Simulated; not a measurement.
# Gd3Ag3Sb3, r2SCAN: a self-consistent calculation at fixed positions

Program: an electronic-structure code (development build), plane waves with its own PAW datasets. The cell is a known structure type with other elements put in, then strained and with its atoms displaced. It was generated, and needn't be a real material.

## Input

Lengths are in Å, energies in eV and positions fractional. Keys for the starting density, mixing and convergence are left out.

```yaml
crystal:
  lattice:
    - [7.51327, -0.010384, -0.043874]
    - [-3.765628, 6.440592, 0.02922]
    - [-0.025926, 0.004969, 4.446651]
  atoms:
    - { symbol: Gd, position: [0.426578, 0.003948, 0.992948] }
    - { symbol: Gd, position: [0.529637, 0.545706, 0.993723] }
    - { symbol: Gd, position: [0.00168, 0.433292, 0.97824] }
    - { symbol: Ag, position: [0.756733, 0.021785, 0.494936] }
    - { symbol: Ag, position: [0.210822, 0.230676, 0.467377] }
    - { symbol: Ag, position: [0.975934, 0.776416, 0.455743] }
    - { symbol: Sb, position: [0.677188, 0.367982, 0.489435] }
    - { symbol: Sb, position: [0.355102, 0.646094, 0.472166] }
    - { symbol: Sb, position: [0.000212, 0.036718, 0.958423] }
kpoints:
  mp_grid: { grid: [3, 3, 4], shift: [0.5, 0.0, 0.0] }
magnetization:
  spin_polarized: false
scf:
  occupations: { method: fermi_dirac }
  lower_state_search: standard
hamiltonian:
  pseudopotentials: { kind: paw }
  xc: r2scan
basis:
  ecutwfc: 500
```

## Result

- Free energy: -70330.2625 eV per cell, -7814.4736 eV per atom (its zero depends on the PAW datasets)
- Energy extrapolated to zero smearing: -70330.1394 eV per cell
- Valence electrons: 156
- k-points at the start of the run: 19
- Spin: not polarised

Electrons near each atom are the smooth valence density's integral over a sphere (radii in Å: Gd 1.40, Ag 1.40, Sb 1.40). The spheres may overlap, only waves up to 11 Å⁻¹ are summed, and the values aren't ionic charges.

| Atom | Electrons |
|---|---|
| Gd 1 | 15.83 |
| Gd 2 | 15.98 |
| Gd 3 | 15.91 |
| Ag 4 | 18.14 |
| Ag 5 | 18.25 |
| Ag 6 | 18.09 |
| Sb 7 | 13.33 |
| Sb 8 | 13.40 |
| Sb 9 | 13.33 |

Long-wave Fourier components of the smooth valence density, as its integral over the cell times exp(-iG·r), in electrons:

| h k l | d, Å | Re | Im |
|---|---|---|---|
| 1 -1 0 | 6.496 | 13.1 | 7.21 |
| 1 0 0 | 6.481 | 7.49 | 0.28 |
| 0 1 0 | 6.435 | 4.20 | -7.04 |
| 0 0 1 | 4.446 | -16.9 | -4.77 |
| 2 -1 0 | 3.756 | 11.4 | -11.6 |
| 1 -2 0 | 3.730 | -1.35 | 6.12 |
| 1 1 0 | 3.721 | 8.66 | 2.25 |
| 1 -1 -1 | 3.688 | -7.47 | 2.03 |
| 1 0 -1 | 3.682 | -5.19 | -7.52 |
| 0 1 1 | 3.662 | -2.80 | -1.05 |
| 0 1 -1 | 3.654 | -8.85 | -3.58 |
| 1 0 1 | 3.651 | -10.0 | -7.10 |
| 1 -1 1 | 3.650 | -13.3 | -2.54 |
| 2 -2 0 | 3.248 | 6.85 | 1.82 |

This state isn't known to be the ground state.
